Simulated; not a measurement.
# Ba3CrO, LDA with spin-orbit coupling: a self-consistent calculation at fixed positions

Program: an electronic-structure code (development build), plane waves with its own PAW datasets. The cell is a known structure type with other elements put in, at an estimated volume. It was generated, and needn't be a real material.

## Input

Lengths are in Å, energies in eV and positions fractional. Keys for the starting density, mixing and convergence are left out.

```yaml
crystal:
  lattice:
    - [5.24672, 0.0, 0.0]
    - [0.0, 5.24672, 0.0]
    - [0.0, 0.0, 5.24672]
  atoms:
    - { symbol: Ba, position: [0.5, 0.0, 0.0] }
    - { symbol: Ba, position: [0.0, 0.5, 0.0] }
    - { symbol: Ba, position: [0.0, 0.0, 0.5] }
    - { symbol: Cr, position: [0.5, 0.5, 0.5], spin: 3, spin_axis: [0.0, 0.0, 1.0] }
    - { symbol: O, position: [0.0, 0.0, 0.0] }
kpoints:
  mp_grid: { grid: [4, 4, 4], shift: [0.5, 0.5, 0.5] }
magnetization:
  noncollinear: true
  spin_orbit: true
scf:
  occupations: { method: fermi_dirac }
hamiltonian:
  pseudopotentials: { kind: paw_fr }
  xc: lda
basis:
  ecutwfc: 420
```

## Result

- Free energy: -21231.3380 eV per cell, -4246.2676 eV per atom (its zero depends on the PAW datasets)
- Energy extrapolated to zero smearing: -21231.2511 eV per cell
- Valence electrons: 50
- k-points at the start of the run: 6
- Spin: spinor wavefunctions
- Total spin moment of the cell: about (0.0, 0.0, 4.4) μB

Electrons near each atom are the smooth valence density's integral over a sphere (radii in Å: Ba 1.40, Cr 1.40, O 0.95). The spheres may overlap, only waves up to 11 Å⁻¹ are summed, and the values aren't ionic charges. The spin moments are the program's own, under a smooth weight round each atom that overlaps its neighbours', so an atom can show some of a neighbour's spin and they needn't add up to the total.

| Atom | Electrons | Spin moment (x, y, z), μB |
|---|---|---|
| Ba 1 | 7.45 | 0.00, 0.00, -0.01 |
| Ba 2 | 7.45 | 0.00, 0.00, -0.01 |
| Ba 3 | 7.45 | 0.00, 0.00, -0.01 |
| Cr 4 | 12.86 | 0.00, 0.00, 3.53 |
| O 5 | 5.63 | 0.00, 0.00, -0.01 |

Long-wave Fourier components of the smooth valence density, as its integral over the cell times exp(-iG·r), in electrons:

| h k l | d, Å | Re | Im |
|---|---|---|---|
| 0 0 1 | 5.247 | 0.17 | 0.00 |
| 0 1 0 | 5.247 | 0.17 | 0.00 |
| 1 0 0 | 5.247 | 0.17 | 0.00 |
| 0 1 1 | 3.710 | 10.9 | 0.00 |
| 0 1 -1 | 3.710 | 10.9 | 0.00 |
| 1 0 1 | 3.710 | 10.9 | 0.00 |
| 1 0 -1 | 3.710 | 10.9 | 0.00 |
| 1 1 0 | 3.710 | 10.9 | 0.00 |
| 1 -1 0 | 3.710 | 10.9 | 0.00 |
| 1 1 1 | 3.029 | -15.2 | 0.00 |
| 1 1 -1 | 3.029 | -15.2 | 0.00 |
| 1 -1 1 | 3.029 | -15.2 | 0.00 |
| 1 -1 -1 | 3.029 | -15.2 | 0.00 |
| 0 0 2 | 2.623 | 20.4 | 0.00 |

This state isn't known to be the ground state.
